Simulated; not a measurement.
# O7Cs2Cu3Pr, r2SCAN: a self-consistent calculation at fixed positions

Program: an electronic-structure code (development build), plane waves with its own PAW datasets. The cell is a known structure type with other elements put in, then strained and with its atoms displaced. It was generated, and needn't be a real material.

## Input

Lengths are in Å, energies in eV and positions fractional. Keys for the starting density, mixing and convergence are left out.

```yaml
crystal:
  lattice:
    - [4.044619, 0.01721, -0.008287]
    - [0.017502, 4.087284, -0.069238]
    - [-0.025136, -0.206521, 12.093851]
  atoms:
    - { symbol: O, position: [0.002853, 0.998088, 0.156444] }
    - { symbol: O, position: [0.005001, 0.008846, 0.839232] }
    - { symbol: O, position: [0.48826, 0.005047, 0.374301] }
    - { symbol: O, position: [0.492422, 0.005413, 0.622498] }
    - { symbol: Cs, position: [0.505551, 0.508516, 0.191159] }
    - { symbol: Cs, position: [0.508248, 0.484731, 0.813091] }
    - { symbol: Cu, position: [0.994041, 0.001104, 0.993323], spin: 1.0 }
    - { symbol: O, position: [0.997485, 0.485091, 0.000348] }
    - { symbol: Pr, position: [0.494847, 0.484886, 0.494238], spin: -2.0 }
    - { symbol: O, position: [0.009915, 0.485241, 0.368342] }
    - { symbol: O, position: [0.005416, 0.503112, 0.631506] }
    - { symbol: Cu, position: [0.001583, 0.009206, 0.349902], spin: 1.0 }
    - { symbol: Cu, position: [0.018844, 0.992848, 0.652697], spin: 1.0 }
kpoints:
  mp_grid: { grid: [5, 5, 2], shift: [0.0, 0.0, 0.0] }
magnetization:
  spin_polarized: true
scf:
  occupations: { method: fermi_dirac, width: 0.0114 }
hamiltonian:
  pseudopotentials: { kind: paw }
  xc: r2scan
basis:
  ecutwfc: 500
```

## Result

- Free energy: -42191.6477 eV per cell, -3245.5114 eV per atom (its zero depends on the PAW datasets)
- Energy extrapolated to zero smearing: -42191.6457 eV per cell
- Valence electrons: 130
- k-points at the start of the run: 26
- Spin: collinear
- Total spin moment of the cell: about 0.2 μB

Electrons near each atom are the smooth valence density's integral over a sphere (radii in Å: O 0.95, Cs 1.40, Cu 1.40, Pr 1.40). The spheres may overlap, only waves up to 11 Å⁻¹ are summed, and the values aren't ionic charges. The spin moments are the program's own, from other spheres that don't overlap.

| Atom | Electrons | Spin moment, μB |
|---|---|---|
| O 1 | 5.44 | 0.65 |
| O 2 | 5.51 | 0.47 |
| O 3 | 5.63 | 0.05 |
| O 4 | 5.60 | 0.03 |
| Cs 5 | 6.76 | 0.04 |
| Cs 6 | 6.76 | 0.03 |
| Cu 7 | 18.81 | -0.02 |
| O 8 | 5.47 | 0.40 |
| Pr 9 | 10.24 | -1.66 |
| O 10 | 5.63 | 0.07 |
| O 11 | 5.59 | 0.06 |
| Cu 12 | 18.64 | 0.03 |
| Cu 13 | 18.57 | -0.04 |

Long-wave Fourier components of the smooth valence density, as its integral over the cell times exp(-iG·r), in electrons:

| h k l | d, Å | Re | Im |
|---|---|---|---|
| 0 0 1 | 12.088 | -13.0 | 0.44 |
| 0 0 2 | 6.044 | 6.59 | 2.52 |
| 0 1 0 | 4.085 | 35.9 | -2.72 |
| 1 0 0 | 4.045 | 46.0 | -2.61 |
| 0 0 3 | 4.029 | 40.6 | 0.54 |
| 0 1 -1 | 3.911 | 2.40 | -0.58 |
| 1 0 -1 | 3.840 | 11.2 | 1.69 |
| 0 1 1 | 3.831 | 0.63 | 1.66 |
| 1 0 1 | 3.831 | 13.5 | 4.04 |
| 0 1 -2 | 3.439 | -6.45 | -1.69 |
| 1 0 -2 | 3.368 | 5.46 | 0.13 |
| 1 0 2 | 3.355 | 2.85 | 1.83 |
| 0 1 2 | 3.333 | -0.95 | -0.11 |
| 0 0 4 | 3.022 | -22.2 | 3.16 |

This state isn't known to be the ground state. An open f shell has many self-consistent states, and a run often ends in a higher one.
